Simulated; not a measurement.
# Co2Se2, r2SCAN: a self-consistent calculation at fixed positions

Program: an electronic-structure code (development build), plane waves with its own PAW datasets. The cell is a known structure type with other elements put in, then strained and with its atoms displaced. It was generated, and needn't be a real material.

## Input

Lengths are in Å, energies in eV and positions fractional. Keys for the starting density, mixing and convergence are left out.

```yaml
crystal:
  lattice:
    - [1.86335, 3.111643, 0.03863]
    - [-1.839232, 3.097719, 0.011981]
    - [0.038809, 0.042553, 5.365312]
  atoms:
    - { symbol: Co, position: [0.972518, 0.036613, 0.018502], spin: 3.0 }
    - { symbol: Co, position: [0.963392, 0.02456, 0.519216], spin: 3.0 }
    - { symbol: Se, position: [0.334043, 0.333294, 0.227224] }
    - { symbol: Se, position: [0.68721, 0.710822, 0.739484] }
kpoints:
  mp_grid: { grid: [6, 6, 4], shift: [0.5, 0.5, 0.5] }
magnetization:
  spin_polarized: true
  magnetic_field: 3.46
scf:
  occupations: { method: fermi_dirac, width: 0.1293 }
hamiltonian:
  pseudopotentials: { kind: paw }
  xc: r2scan
basis:
  ecutwfc: 500
```

## Result

- Free energy: -21219.8110 eV per cell, -5304.9528 eV per atom (its zero depends on the PAW datasets)
- Energy extrapolated to zero smearing: -21219.7467 eV per cell
- Valence electrons: 66
- k-points at the start of the run: 72
- Spin: collinear
- Total spin moment of the cell: about 2.7 μB

Electrons near each atom are the smooth valence density's integral over a sphere (radii in Å: Co 1.39, Se 1.40). The spheres may overlap, only waves up to 11 Å⁻¹ are summed, and the values aren't ionic charges. The spin moments are the program's own, from other spheres that don't overlap.

| Atom | Electrons | Spin moment, μB |
|---|---|---|
| Co 1 | 16.83 | 1.34 |
| Co 2 | 16.80 | 1.40 |
| Se 3 | 15.31 | -0.05 |
| Se 4 | 15.37 | -0.05 |

Long-wave Fourier components of the smooth valence density, as the integral over the cell of the density times exp(-iG·r), in electrons:

| h k l | d, Å | Re | Im |
|---|---|---|---|
| 0 0 1 | 5.364 | 1.08 | 0.18 |
| 1 0 0 | 3.190 | 15.4 | 5.88 |
| 0 1 0 | 3.169 | 17.0 | -3.77 |
| 1 1 0 | 3.104 | 11.1 | 3.28 |
| 1 0 1 | 2.767 | -18.7 | -1.35 |
| 0 1 -1 | 2.734 | 18.0 | -5.46 |
| 0 1 1 | 2.724 | -19.4 | -0.17 |
| 1 0 -1 | 2.718 | 17.8 | -3.76 |
| 1 1 1 | 2.706 | 14.4 | -3.02 |
| 0 0 2 | 2.682 | 3.38 | -9.84 |
| 1 1 -1 | 2.668 | -14.5 | 3.10 |
| 1 0 2 | 2.074 | 25.8 | 0.14 |
| 0 1 -2 | 2.052 | 26.2 | -1.49 |
| 1 1 2 | 2.046 | 30.4 | -4.36 |

This state isn't known to be the ground state.
